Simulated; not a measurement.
# ZrHf, PBE: a self-consistent calculation at fixed positions

Program: an electronic-structure code (development build), plane waves with its own PAW datasets. The cell is a crystal's, with a point defect. It was generated, and needn't be a real material.

## Input

Lengths are in Å, energies in eV and positions fractional. Keys for the starting density, mixing and convergence are left out.

```yaml
crystal:
  lattice:
    - [3.512752, -0.020839, -0.070296]
    - [-0.020839, 3.515205, -0.031419]
    - [-0.070296, -0.031419, 3.489831]
  atoms:
    - { symbol: Zr, position: [0.489499, 0.490003, 0.515098] }
    - { symbol: Hf, position: [0.995772, 0.014043, 0.028571] }
kpoints:
  mp_grid: { grid: [5, 5, 5], shift: [0.0, 0.5, 0.0] }
magnetization:
  spin_polarized: false
scf:
  occupations: { method: fermi_dirac }
  lower_state_search: "off"
hamiltonian:
  pseudopotentials: { kind: paw }
  xc: pbe
basis:
  ecutwfc: 420
```

## Result

- Free energy: -19904.9169 eV per cell, -9952.4585 eV per atom (its zero depends on the PAW datasets)
- Energy extrapolated to zero smearing: -19904.8562 eV per cell
- Valence electrons: 38
- k-points at the start of the run: 63
- Spin: not polarised

Electrons near each atom are the smooth valence density's integral over a sphere (radii in Å: Zr 1.40, Hf 1.40). The spheres may overlap, only waves up to 11 Å⁻¹ are summed, and the values aren't ionic charges.

| Atom | Electrons |
|---|---|
| Zr 1 | 10.21 |
| Hf 2 | 24.09 |

Long-wave Fourier components of the smooth valence density, as its integral over the cell times exp(-iG·r), in electrons:

| h k l | d, Å | Re | Im |
|---|---|---|---|
| 0 1 0 | 3.515 | 12.0 | -2.14 |
| 1 0 0 | 3.510 | 12.1 | 0.04 |
| 0 0 1 | 3.487 | 11.8 | -2.75 |
| 1 0 -1 | 2.525 | 19.6 | 3.88 |
| 1 -1 0 | 2.499 | 19.7 | 1.75 |
| 0 1 -1 | 2.498 | 19.7 | 2.11 |
| 1 1 0 | 2.468 | 19.4 | -0.34 |
| 0 1 1 | 2.453 | 18.9 | -4.08 |
| 1 0 1 | 2.426 | 19.0 | -2.37 |
| 1 1 -1 | 2.055 | 9.17 | 0.74 |
| 1 -1 -1 | 2.047 | 8.63 | 3.27 |
| 1 -1 1 | 2.017 | 9.02 | -0.50 |
| 1 1 1 | 1.977 | 8.53 | -2.93 |
| 0 2 0 | 1.757 | 12.5 | -1.51 |

This state isn't known to be the ground state.
